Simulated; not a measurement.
# Ni2Ga5Y2Ge, r2SCAN: a self-consistent calculation at fixed positions

Program: an electronic-structure code (development build), plane waves with its own PAW datasets. The cell is a crystal's, with a point defect. It was generated, and needn't be a real material.

## Input

Lengths are in Å, energies in eV and positions fractional. Keys for the starting density, mixing and convergence are left out.

```yaml
crystal:
  lattice:
    - [-3.923787, -0.015424, 0.002044]
    - [-0.015182, -3.977775, 0.022665]
    - [0.00225, 1.928712, 10.584255]
  atoms:
    - { symbol: Ni, position: [0.516355, 0.696355, 0.230281] }
    - { symbol: Ga, position: [0.033931, 0.519614, 0.13245] }
    - { symbol: "Y", position: [0.992332, 0.153815, 0.333356] }
    - { symbol: Ge, position: [0.520072, 0.085739, 0.100659] }
    - { symbol: Ga, position: [0.501855, 0.239149, 0.552082] }
    - { symbol: Ni, position: [0.444413, 0.433435, 0.77505] }
    - { symbol: Ga, position: [0.449827, 0.705966, 0.430104] }
    - { symbol: "Y", position: [0.992231, 0.839059, 0.649626] }
    - { symbol: Ga, position: [0.036366, 0.455539, 0.903137] }
    - { symbol: Ga, position: [0.500759, 0.901481, 0.883323] }
kpoints:
  mp_grid: { grid: [5, 5, 2], shift: [0.5, 0.0, 0.0] }
magnetization:
  spin_polarized: false
scf:
  occupations: { method: fermi_dirac }
  lower_state_search: "off"
hamiltonian:
  pseudopotentials: { kind: paw }
  xc: r2scan
basis:
  ecutwfc: 500
```

## Result

- Free energy: -42667.2531 eV per cell, -4266.7253 eV per atom (its zero depends on the PAW datasets)
- Energy extrapolated to zero smearing: -42667.1622 eV per cell
- Valence electrons: 137
- k-points at the start of the run: 26
- Spin: not polarised

Electrons near each atom are the smooth valence density's integral over a sphere (radii in Å: Ni 1.38, Ga 1.40, Y 1.40, Ge 1.40). The spheres may overlap, only waves up to 11 Å⁻¹ are summed, and the values aren't ionic charges.

| Atom | Electrons |
|---|---|
| Ni 1 | 18.35 |
| Ga 2 | 12.53 |
| Y 3 | 9.01 |
| Ge 4 | 13.24 |
| Ga 5 | 12.53 |
| Ni 6 | 18.30 |
| Ga 7 | 12.68 |
| Y 8 | 8.91 |
| Ga 9 | 12.38 |
| Ga 10 | 12.62 |

Long-wave Fourier components of the smooth valence density, as its integral over the cell times exp(-iG·r), in electrons:

| h k l | d, Å | Re | Im |
|---|---|---|---|
| 0 0 1 | 10.595 | 9.46 | -3.69 |
| 0 0 2 | 5.298 | -14.1 | 1.21 |
| 1 0 0 | 3.924 | -37.2 | -9.21 |
| 0 1 0 | 3.917 | -15.9 | 6.73 |
| 0 1 -1 | 3.901 | -19.8 | 5.26 |
| 1 0 1 | 3.681 | 11.4 | -1.21 |
| 1 0 -1 | 3.678 | -0.01 | 0.42 |
| 0 0 3 | 3.532 | -27.4 | 2.84 |
| 0 1 1 | 3.483 | 7.95 | -6.16 |
| 0 1 -2 | 3.449 | 20.5 | -5.34 |
| 1 0 2 | 3.155 | 12.1 | -1.71 |
| 1 0 -2 | 3.152 | 1.41 | 3.78 |
| 0 1 2 | 2.917 | 7.71 | -14.8 |
| 0 1 -3 | 2.884 | 23.1 | -6.89 |

This state isn't known to be the ground state.
